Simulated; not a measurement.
# Tb2O7Te2, r2SCAN: a self-consistent calculation at fixed positions

Program: an electronic-structure code (development build), plane waves with its own PAW datasets. The cell is a crystal's, with a point defect. It was generated, and needn't be a real material.

## Input

Lengths are in Å, energies in eV and positions fractional. Keys for the starting density, mixing and convergence are left out.

```yaml
crystal:
  lattice:
    - [-0.035412, 5.515845, 0.063703]
    - [5.493231, -0.035412, 0.090401]
    - [2.63091, 2.671159, -5.792292]
  atoms:
    - { symbol: Tb, position: [0.478253, 0.516056, 0.010044] }
    - { symbol: Tb, position: [0.251693, 0.760027, 0.495493] }
    - { symbol: O, position: [0.121267, 0.184907, 0.272629] }
    - { symbol: O, position: [0.893107, 0.792463, 0.868726] }
    - { symbol: O, position: [0.56921, 0.532727, 0.348988] }
    - { symbol: O, position: [0.446663, 0.922306, 0.663114] }
    - { symbol: O, position: [0.666108, 0.092426, 0.155772] }
    - { symbol: O, position: [0.800997, 0.430798, 0.663908] }
    - { symbol: O, position: [0.192613, 0.763903, 0.187064] }
    - { symbol: Te, position: [0.018428, 0.955091, 0.977445] }
    - { symbol: Te, position: [0.761872, 0.234748, 0.51835] }
kpoints:
  mp_grid: { grid: [4, 4, 3], shift: [0.0, 0.0, 0.5] }
magnetization:
  spin_polarized: false
scf:
  occupations: { method: cold, width: 0.1565 }
hamiltonian:
  pseudopotentials: { kind: paw }
  xc: r2scan
basis:
  ecutwfc: 500
```

## Result

- Free energy: -37873.4761 eV per cell, -3443.0433 eV per atom (its zero depends on the PAW datasets)
- Energy extrapolated to zero smearing: -37873.4761 eV per cell
- Valence electrons: 112
- k-points at the start of the run: 26
- Spin: not polarised

Electrons near each atom are the smooth valence density's integral over a sphere (radii in Å: Tb 1.40, O 0.95, Te 1.40). The spheres may overlap, only waves up to 11 Å⁻¹ are summed, and the values aren't ionic charges.

| Atom | Electrons |
|---|---|
| Tb 1 | 16.63 |
| Tb 2 | 16.71 |
| O 3 | 5.62 |
| O 4 | 6.00 |
| O 5 | 5.61 |
| O 6 | 5.70 |
| O 7 | 5.56 |
| O 8 | 5.81 |
| O 9 | 5.70 |
| Te 10 | 14.89 |
| Te 11 | 14.43 |

Long-wave Fourier components of the smooth valence density, as its integral over the cell times exp(-iG·r), in electrons:

| h k l | d, Å | Re | Im |
|---|---|---|---|
| 0 0 1 | 5.866 | -0.90 | -4.58 |
| 0 1 0 | 5.038 | 2.48 | 11.7 |
| 1 0 0 | 5.037 | -2.93 | -1.23 |
| 1 0 1 | 4.946 | -7.14 | 3.40 |
| 0 1 1 | 4.910 | -2.90 | 7.62 |
| 1 -1 0 | 3.917 | -5.04 | -4.93 |
| 1 1 1 | 3.865 | 2.20 | 7.73 |
| 1 1 0 | 3.288 | 46.6 | -4.12 |
| 1 -1 1 | 3.268 | 47.9 | -6.51 |
| 1 -1 -1 | 3.247 | 36.0 | 3.19 |
| 0 1 -1 | 3.237 | 5.01 | 3.25 |
| 1 0 -1 | 3.226 | 10.8 | -2.87 |
| 1 1 2 | 3.170 | 38.2 | 6.95 |
| 1 0 2 | 3.155 | -0.98 | 5.35 |

This state isn't known to be the ground state.
